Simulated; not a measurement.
# CdTiO3, BLYP: a self-consistent calculation at fixed positions

Program: an electronic-structure code (development build), plane waves with its own PAW datasets. The cell matches entry 1010902 of the Crystallography Open Database, at 1.029 times its volume per atom.

## Input

Lengths are in Å, energies in eV and positions fractional. Keys for the starting density, mixing and convergence are left out.

```yaml
crystal:
  lattice:
    - [3.785722, 0.0, 0.0]
    - [0.0, 3.785722, 0.0]
    - [0.0, 0.0, 3.785722]
  atoms:
    - { symbol: Cd, position: [0.0, 0.0, 0.0] }
    - { symbol: Ti, position: [0.5, 0.5, 0.5] }
    - { symbol: O, position: [0.0, 0.0, 0.5] }
    - { symbol: O, position: [0.5, 0.0, 0.0] }
    - { symbol: O, position: [0.0, 0.5, 0.0] }
kpoints:
  mp_grid: { grid: [5, 5, 5], shift: [0.5, 0.5, 0.5] }
magnetization:
  spin_polarized: false
scf:
  occupations: { method: fermi_dirac }
  lower_state_search: "off"
hamiltonian:
  pseudopotentials: { kind: paw }
  xc: blyp
basis:
  ecutwfc: 420
```

## Result

- Free energy: -12476.2890 eV per cell, -2495.2578 eV per atom (its zero depends on the PAW datasets)
- Energy extrapolated to zero smearing: -12476.1593 eV per cell
- Valence electrons: 50
- k-points at the start of the run: 10
- Spin: not polarised

Electrons near each atom are the smooth valence density's integral over a sphere (radii in Å: Cd 1.40, Ti 1.40, O 0.95). The spheres may overlap, only waves up to 11 Å⁻¹ are summed, and the values aren't ionic charges.

| Atom | Electrons |
|---|---|
| Cd 1 | 20.69 |
| Ti 2 | 10.26 |
| O 3 | 5.78 |
| O 4 | 5.78 |
| O 5 | 5.78 |

Long-wave Fourier components of the smooth valence density, as the integral over the cell of the density times exp(-iG·r), in electrons:

| h k l | d, Å | Re | Im |
|---|---|---|---|
| 0 0 1 | 3.786 | 11.9 | 0.00 |
| 0 1 0 | 3.786 | 11.9 | 0.00 |
| 1 0 0 | 3.786 | 11.9 | 0.00 |
| 0 1 1 | 2.677 | 14.7 | 0.00 |
| 0 1 -1 | 2.677 | 14.7 | 0.00 |
| 1 0 1 | 2.677 | 14.7 | 0.00 |
| 1 0 -1 | 2.677 | 14.7 | 0.00 |
| 1 1 0 | 2.677 | 14.7 | 0.00 |
| 1 -1 0 | 2.677 | 14.7 | 0.00 |
| 1 1 1 | 2.186 | -5.37 | 0.00 |
| 1 1 -1 | 2.186 | -5.37 | 0.00 |
| 1 -1 1 | 2.186 | -5.37 | 0.00 |
| 1 -1 -1 | 2.186 | -5.37 | 0.00 |
| 0 0 2 | 1.893 | 21.7 | 0.00 |

This state isn't known to be the ground state.
